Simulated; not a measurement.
# BaMg2Si2, r2SCAN: a self-consistent calculation at fixed positions

Program: an electronic-structure code (development build), plane waves with its own PAW datasets. The cell is a slab in vacuum. It was generated, and needn't be a real material.

## Input

Lengths are in Å, energies in eV and positions fractional. Keys for the starting density, mixing and convergence are left out.

```yaml
crystal:
  lattice:
    - [4.666884, 0.0, 0.0]
    - [-0.171965, -4.549997, 0.0]
    - [0.0, 0.0, 21.28027952]
  atoms:
    - { symbol: Ba, position: [0.065255, 0.035246, 0.39943084] }
    - { symbol: Mg, position: [0.584019, 0.045542, 0.52808651] }
    - { symbol: Mg, position: [0.059395, 0.510903, 0.53616377] }
    - { symbol: Si, position: [0.583008, 0.564774, 0.45546996] }
    - { symbol: Si, position: [0.090234, 0.009618, 0.60056916] }
kpoints:
  mp_grid: { grid: [4, 4, 1], shift: [0.0, 0.5, 0.0] }
magnetization:
  spin_polarized: false
scf:
  occupations: { method: fermi_dirac }
  lower_state_search: "off"
hamiltonian:
  pseudopotentials: { kind: paw }
  xc: r2scan
efield:
  axis: 3
  dipole_correction: true
basis:
  ecutwfc: 500
```

## Result

- Free energy: -11094.1792 eV per cell, -2218.8358 eV per atom (its zero depends on the PAW datasets)
- Energy extrapolated to zero smearing: -11094.0987 eV per cell
- Valence electrons: 38
- k-points at the start of the run: 8
- Spin: not polarised

Electrons near each atom are the smooth valence density's integral over a sphere (radii in Å: Ba 1.40, Mg 1.40, Si 1.40). The spheres may overlap, only waves up to 11 Å⁻¹ are summed, and the values aren't ionic charges.

| Atom | Electrons |
|---|---|
| Ba 1 | 7.35 |
| Mg 2 | 8.93 |
| Mg 3 | 8.93 |
| Si 4 | 3.11 |
| Si 5 | 2.94 |

Long-wave Fourier components of the smooth valence density, as the integral over the cell of the density times exp(-iG·r), in electrons:

| h k l | d, Å | Re | Im |
|---|---|---|---|
| 0 0 1 | 21.280 | -34.2 | -0.47 |
| 0 0 2 | 10.640 | 24.6 | -0.49 |
| 0 0 3 | 7.093 | -13.8 | 3.34 |
| 0 0 4 | 5.320 | 5.40 | -7.39 |
| 1 0 0 | 4.664 | 5.81 | -1.21 |
| 1 0 1 | 4.555 | -4.70 | -0.35 |
| 1 0 -1 | 4.555 | -4.02 | 1.45 |
| 0 1 0 | 4.550 | 5.37 | -2.19 |
| 0 1 1 | 4.449 | -4.10 | 0.16 |
| 0 1 -1 | 4.449 | -3.90 | 3.72 |
| 1 0 2 | 4.271 | 1.27 | 2.17 |
| 1 0 -2 | 4.271 | 0.29 | -0.07 |
| 0 0 5 | 4.256 | -1.17 | 11.4 |
| 0 1 2 | 4.184 | 0.68 | 1.45 |

This state isn't known to be the ground state.
